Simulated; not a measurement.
# ZrRb2Cl6Ag, PBEsol: a self-consistent calculation at fixed positions

Program: an electronic-structure code (development build), plane waves with its own PAW datasets. The cell is a crystal's, with a point defect. It was generated, and needn't be a real material.

## Input

Lengths are in Å, energies in eV and positions fractional. Keys for the starting density, mixing and convergence are left out.

```yaml
crystal:
  lattice:
    - [0.038884, 5.112867, 5.154345]
    - [5.184987, 0.031249, 5.161981]
    - [5.23109, 5.166604, -0.014854]
  atoms:
    - { symbol: Zr, position: [0.992193, 0.999857, 0.001689] }
    - { symbol: Rb, position: [0.22812, 0.253232, 0.251412] }
    - { symbol: Rb, position: [0.737735, 0.768417, 0.756749] }
    - { symbol: Cl, position: [0.75824, 0.214711, 0.251738] }
    - { symbol: Cl, position: [0.245287, 0.74879, 0.235269] }
    - { symbol: Cl, position: [0.230366, 0.755638, 0.7467] }
    - { symbol: Cl, position: [0.785579, 0.23567, 0.724427] }
    - { symbol: Cl, position: [0.2454, 0.238199, 0.763394] }
    - { symbol: Cl, position: [0.742271, 0.786943, 0.242238] }
    - { symbol: Ag, position: [0.525027, 0.565409, 0.492904] }
kpoints:
  mp_grid: { grid: [3, 3, 3], shift: [0.0, 0.5, 0.0] }
magnetization:
  spin_polarized: false
scf:
  occupations: { method: cold, width: 0.0165 }
  lower_state_search: "off"
hamiltonian:
  pseudopotentials: { kind: paw }
  xc: pbesol
basis:
  ecutwfc: 420
```

## Result

- Free energy: -24464.4442 eV per cell, -2446.4444 eV per atom (its zero depends on the PAW datasets)
- Energy extrapolated to zero smearing: -24464.4441 eV per cell
- Valence electrons: 91
- k-points at the start of the run: 14
- Spin: not polarised

Electrons near each atom are the smooth valence density's integral over a sphere (radii in Å: Zr 1.40, Rb 1.40, Cl 1.28, Ag 1.40). The spheres may overlap, only waves up to 11 Å⁻¹ are summed, and the values aren't ionic charges.

| Atom | Electrons |
|---|---|
| Zr 1 | 10.17 |
| Rb 2 | 7.43 |
| Rb 3 | 7.43 |
| Cl 4 | 6.25 |
| Cl 5 | 6.23 |
| Cl 6 | 6.29 |
| Cl 7 | 6.26 |
| Cl 8 | 6.21 |
| Cl 9 | 6.38 |
| Ag 10 | 18.11 |

Long-wave Fourier components of the smooth valence density, as its integral over the cell times exp(-iG·r), in electrons:

| h k l | d, Å | Re | Im |
|---|---|---|---|
| 0 0 1 | 6.002 | -6.80 | -0.89 |
| 1 1 1 | 5.979 | -4.51 | 8.74 |
| 0 1 0 | 5.930 | -1.35 | 6.66 |
| 1 0 0 | 5.918 | -4.21 | 2.96 |
| 0 1 1 | 5.188 | 22.2 | -4.91 |
| 1 1 0 | 5.165 | 20.8 | -7.47 |
| 1 0 1 | 5.124 | 23.2 | -2.20 |
| 1 1 2 | 3.676 | 21.4 | -10.3 |
| 1 0 -1 | 3.663 | 22.1 | -3.77 |
| 1 2 1 | 3.658 | 17.4 | -11.4 |
| 0 1 -1 | 3.646 | 21.4 | -4.62 |
| 2 1 1 | 3.630 | 19.3 | -5.28 |
| 1 -1 0 | 3.616 | 22.3 | 8.47 |
| 0 1 2 | 3.140 | -8.53 | 3.78 |

This state isn't known to be the ground state.
